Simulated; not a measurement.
# Cd2H4O4, a composed functional: a self-consistent calculation at fixed positions

Program: an electronic-structure code (development build), plane waves with its own PAW datasets. The cell is strained, with displaced atoms. It was generated, and needn't be a real material.

## Input

Lengths are in Å, energies in eV and positions fractional. Keys for the starting density, mixing and convergence are left out.

```yaml
crystal:
  lattice:
    - [-0.105936, -0.062383, 3.508214]
    - [5.758388, 0.19813, -0.023521]
    - [3.00503, 4.843854, 1.653384]
  atoms:
    - { symbol: Cd, position: [0.822878, 0.824127, 0.318905] }
    - { symbol: Cd, position: [0.142047, 0.150397, 0.709205] }
    - { symbol: H, position: [0.196259, 0.665431, 0.682346] }
    - { symbol: H, position: [0.833636, 0.350837, 0.31539] }
    - { symbol: H, position: [0.855119, 0.519712, 0.967407] }
    - { symbol: O, position: [0.478165, 0.118362, 0.980056] }
    - { symbol: O, position: [0.245297, 0.600463, 0.57815] }
    - { symbol: O, position: [0.784523, 0.178487, 0.425483] }
    - { symbol: H, position: [0.240649, 0.664312, 0.007604] }
    - { symbol: O, position: [0.925646, 0.665164, 0.008339] }
kpoints:
  mp_grid: { grid: [5, 4, 4], shift: [0.0, 0.5, 0.5] }
magnetization:
  spin_polarized: false
scf:
  occupations: { method: methfessel_paxton, width: 0.0521 }
  lower_state_search: "off"
hamiltonian:
  pseudopotentials: { kind: paw }
  xc: { exchange: { rpbe: 0.5, rpw86: 0.5 }, correlation: vwn5 }
basis:
  ecutwfc: 420
```

## Result

- Free energy: -19053.3646 eV per cell, -1905.3365 eV per atom (its zero depends on the PAW datasets)
- Energy extrapolated to zero smearing: -19053.3646 eV per cell
- Valence electrons: 68
- k-points at the start of the run: 40
- Spin: not polarised

Electrons near each atom are the smooth valence density's integral over a sphere (radii in Å: Cd 1.40, H 0.66, O 0.95). The spheres may overlap, only waves up to 11 Å⁻¹ are summed, and the values aren't ionic charges.

| Atom | Electrons |
|---|---|
| Cd 1 | 18.73 |
| Cd 2 | 18.79 |
| H 3 | 1.40 |
| H 4 | 1.56 |
| H 5 | 0.91 |
| O 6 | 5.58 |
| O 7 | 6.01 |
| O 8 | 6.00 |
| H 9 | 0.77 |
| O 10 | 5.91 |

Long-wave Fourier components of the smooth valence density, as its integral over the cell times exp(-iG·r), in electrons:

| h k l | d, Å | Re | Im |
|---|---|---|---|
| 0 1 1 | 5.081 | 19.6 | 0.33 |
| 0 1 0 | 4.773 | 14.9 | 1.09 |
| 0 0 1 | 4.765 | -9.32 | 1.60 |
| 1 0 0 | 3.329 | 16.8 | 2.91 |
| 1 0 1 | 3.254 | 21.3 | 0.54 |
| 1 -1 0 | 3.037 | 15.7 | -1.00 |
| 1 1 1 | 2.951 | 10.2 | 2.46 |
| 0 2 1 | 2.872 | 27.5 | 2.25 |
| 0 1 2 | 2.867 | -17.6 | 8.17 |
| 0 1 -1 | 2.700 | -19.2 | 0.32 |
| 1 -1 -1 | 2.643 | -5.39 | -13.5 |
| 0 2 2 | 2.540 | -7.69 | -14.3 |
| 1 1 2 | 2.516 | -6.28 | 7.28 |
| 1 1 0 | 2.501 | -10.1 | 6.52 |

This state isn't known to be the ground state.
